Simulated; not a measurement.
# C2Zr2Si2, PBE: a self-consistent calculation at fixed positions

Program: an electronic-structure code (development build), plane waves with its own PAW datasets. The cell is a known structure type with other elements put in, then strained and with its atoms displaced. It was generated, and needn't be a real material.

## Input

Lengths are in Å, energies in eV and positions fractional. Keys for the starting density, mixing and convergence are left out.

```yaml
crystal:
  lattice:
    - [3.478188, -0.000466, 0.00156]
    - [-0.000466, 3.478503, 0.000544]
    - [0.003044, 0.001061, 6.7781]
  atoms:
    - { symbol: C, position: [0.052536, 0.968273, 0.998322] }
    - { symbol: C, position: [0.522547, 0.477877, 0.980799] }
    - { symbol: Zr, position: [0.436262, 0.949184, 0.639975] }
    - { symbol: Zr, position: [0.019471, 0.557167, 0.352232] }
    - { symbol: Si, position: [0.456113, 0.995223, 0.231417] }
    - { symbol: Si, position: [0.983746, 0.572485, 0.76874] }
kpoints:
  mp_grid: { grid: [5, 5, 3], shift: [0.0, 0.0, 0.0] }
magnetization:
  spin_polarized: false
scf:
  occupations: { method: fermi_dirac }
  lower_state_search: "off"
hamiltonian:
  pseudopotentials: { kind: paw }
  xc: pbe
basis:
  ecutwfc: 420
```

## Result

- Free energy: -10133.2578 eV per cell, -1688.8763 eV per atom (its zero depends on the PAW datasets)
- Energy extrapolated to zero smearing: -10133.2025 eV per cell
- Valence electrons: 40
- k-points at the start of the run: 38
- Spin: not polarised

Electrons near each atom are the smooth valence density's integral over a sphere (radii in Å: C 1.06, Zr 1.40, Si 1.40). The spheres may overlap, only waves up to 11 Å⁻¹ are summed, and the values aren't ionic charges.

| Atom | Electrons |
|---|---|
| C 1 | 3.44 |
| C 2 | 3.36 |
| Zr 3 | 10.51 |
| Zr 4 | 10.45 |
| Si 5 | 3.85 |
| Si 6 | 4.04 |

Long-wave Fourier components of the smooth valence density, as its integral over the cell times exp(-iG·r), in electrons:

| h k l | d, Å | Re | Im |
|---|---|---|---|
| 0 0 1 | 6.778 | -4.92 | 0.15 |
| 0 1 0 | 3.478 | 0.26 | 5.62 |
| 1 0 0 | 3.478 | 0.45 | -4.35 |
| 0 0 2 | 3.389 | -0.96 | 0.53 |
| 1 0 1 | 3.096 | 0.67 | -5.59 |
| 0 1 1 | 3.095 | -0.49 | 4.25 |
| 0 1 -1 | 3.094 | -0.02 | -9.03 |
| 1 0 -1 | 3.093 | -0.88 | 8.77 |
| 1 -1 0 | 2.460 | -6.51 | -3.21 |
| 1 1 0 | 2.459 | -4.68 | -1.07 |
| 1 0 2 | 2.428 | -1.76 | 8.32 |
| 0 1 2 | 2.428 | 0.28 | -9.55 |
| 0 1 -2 | 2.427 | 0.47 | 7.71 |
| 1 0 -2 | 2.426 | 0.76 | -7.69 |

This state isn't known to be the ground state.
